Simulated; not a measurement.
# LaTl, HSE06: a self-consistent calculation at fixed positions

Program: an electronic-structure code (development build), plane waves with its own PAW datasets. The cell is a known structure type with other elements put in, at an estimated volume. It was generated, and needn't be a real material.

## Input

Lengths are in Å, energies in eV and positions fractional. Keys for the starting density, mixing and convergence are left out.

```yaml
crystal:
  lattice:
    - [0.0, 3.285284, 3.285284]
    - [3.285284, 0.0, 3.285284]
    - [3.285284, 3.285284, 0.0]
  atoms:
    - { symbol: La, position: [0.0, 0.0, 0.0] }
    - { symbol: Tl, position: [0.5, 0.5, 0.5] }
kpoints:
  mp_grid: { grid: [3, 3, 3], shift: [0, 0, 0] }
magnetization:
  spin_polarized: false
scf:
  occupations: { method: fermi_dirac }
hamiltonian:
  pseudopotentials: { kind: paw }
  xc: hse06
basis:
  ecutwfc: 420
```

## Result

The hybrid ran on the mesh above. Its free energy and density were then corrected to a 5×5×5 mesh, by adding the change that a PBE run showed between the two meshes.

- Free energy: -17702.6557 eV per cell, -8851.3279 eV per atom (its zero depends on the PAW datasets)
- Valence electrons: 24
- k-points at the start of the run: 4
- Spin: not polarised

Electrons near each atom are the smooth valence density's integral over a sphere (radii in Å: La 1.40, Tl 1.40). The spheres may overlap, only waves up to 11 Å⁻¹ are summed, and the values aren't ionic charges.

| Atom | Electrons |
|---|---|
| La 1 | 8.11 |
| Tl 2 | 11.42 |

Long-wave Fourier components of the smooth valence density, as its integral over the cell times exp(-iG·r), in electrons:

| h k l | d, Å | Re | Im |
|---|---|---|---|
| 0 0 1 | 3.793 | -3.10 | 0.00 |
| 0 1 0 | 3.793 | -3.10 | 0.00 |
| 1 0 0 | 3.793 | -3.10 | 0.00 |
| 1 1 1 | 3.793 | -3.10 | 0.00 |
| 0 1 1 | 3.285 | 12.0 | 0.00 |
| 1 0 1 | 3.285 | 12.0 | 0.00 |
| 1 1 0 | 3.285 | 12.0 | 0.00 |
| 0 1 -1 | 2.323 | 7.24 | 0.00 |
| 1 0 -1 | 2.323 | 7.24 | 0.00 |
| 1 1 2 | 2.323 | 7.24 | 0.00 |
| 1 2 1 | 2.323 | 7.24 | 0.00 |
| 1 -1 0 | 2.323 | 7.24 | 0.00 |
| 2 1 1 | 2.323 | 7.24 | 0.00 |
| 0 1 2 | 1.981 | -2.30 | 0.00 |

This state isn't known to be the ground state.
